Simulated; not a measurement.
# Rh2O4, r2SCAN: a self-consistent calculation at fixed positions

Program: an electronic-structure code (development build), plane waves with its own PAW datasets. The cell is a known structure type with other elements put in, at an estimated volume. It was generated, and needn't be a real material.

## Input

Lengths are in Å, energies in eV and positions fractional. Keys for the starting density, mixing and convergence are left out.

```yaml
crystal:
  lattice:
    - [4.60974423, 0.0, 0.0]
    - [0.0, 4.60974423, 0.0]
    - [0.0, 0.0, 3.0302231]
  atoms:
    - { symbol: Rh, position: [0.0, 0.0, 0.0], spin: 1.0 }
    - { symbol: Rh, position: [0.5, 0.5, 0.5], spin: -1.0 }
    - { symbol: O, position: [0.304, 0.304, 0.0] }
    - { symbol: O, position: [0.696, 0.696, 0.0] }
    - { symbol: O, position: [0.804, 0.196, 0.5] }
    - { symbol: O, position: [0.196, 0.804, 0.5] }
kpoints:
  mp_grid: { grid: [4, 4, 6], shift: [0.5, 0.5, 0.5] }
magnetization:
  spin_polarized: true
scf:
  occupations: { method: fermi_dirac, width: 0.0163 }
hamiltonian:
  pseudopotentials: { kind: paw }
  xc: r2scan
basis:
  ecutwfc: 500
```

## Result

- Free energy: -15100.1094 eV per cell, -2516.6849 eV per atom (its zero depends on the PAW datasets)
- Energy extrapolated to zero smearing: -15100.1089 eV per cell
- Valence electrons: 58
- k-points at the start of the run: 18
- Spin: collinear
- Total spin moment of the cell: about -1.3 μB

Electrons near each atom are the smooth valence density's integral over a sphere (radii in Å: Rh 1.40, O 0.95). The spheres may overlap, only waves up to 11 Å⁻¹ are summed, and the values aren't ionic charges. The spin moments are the program's own, from other spheres that don't overlap.

| Atom | Electrons | Spin moment, μB |
|---|---|---|
| Rh 1 | 16.83 | -0.30 |
| Rh 2 | 16.83 | -0.30 |
| O 3 | 5.71 | -0.14 |
| O 4 | 5.71 | -0.14 |
| O 5 | 5.71 | -0.14 |
| O 6 | 5.71 | -0.14 |

Long-wave Fourier components of the smooth valence density, as its integral over the cell times exp(-iG·r), in electrons:

| h k l | d, Å | Re | Im |
|---|---|---|---|
| 1 1 0 | 3.260 | 24.3 | 0.00 |
| 1 -1 0 | 3.260 | 24.3 | 0.00 |
| 0 1 1 | 2.532 | 12.8 | 0.00 |
| 0 1 -1 | 2.532 | 12.8 | 0.00 |
| 1 0 1 | 2.532 | 12.8 | 0.00 |
| 1 0 -1 | 2.532 | 12.8 | 0.00 |
| 0 2 0 | 2.305 | 5.21 | 0.00 |
| 2 0 0 | 2.305 | 5.21 | 0.00 |
| 1 1 1 | 2.219 | -12.1 | 0.00 |
| 1 1 -1 | 2.219 | -12.1 | 0.00 |
| 1 -1 1 | 2.219 | 12.1 | 0.00 |
| 1 -1 -1 | 2.219 | 12.1 | 0.00 |
| 1 2 0 | 2.062 | 7.43 | 0.00 |
| 1 -2 0 | 2.062 | -7.43 | 0.00 |

This state isn't known to be the ground state.
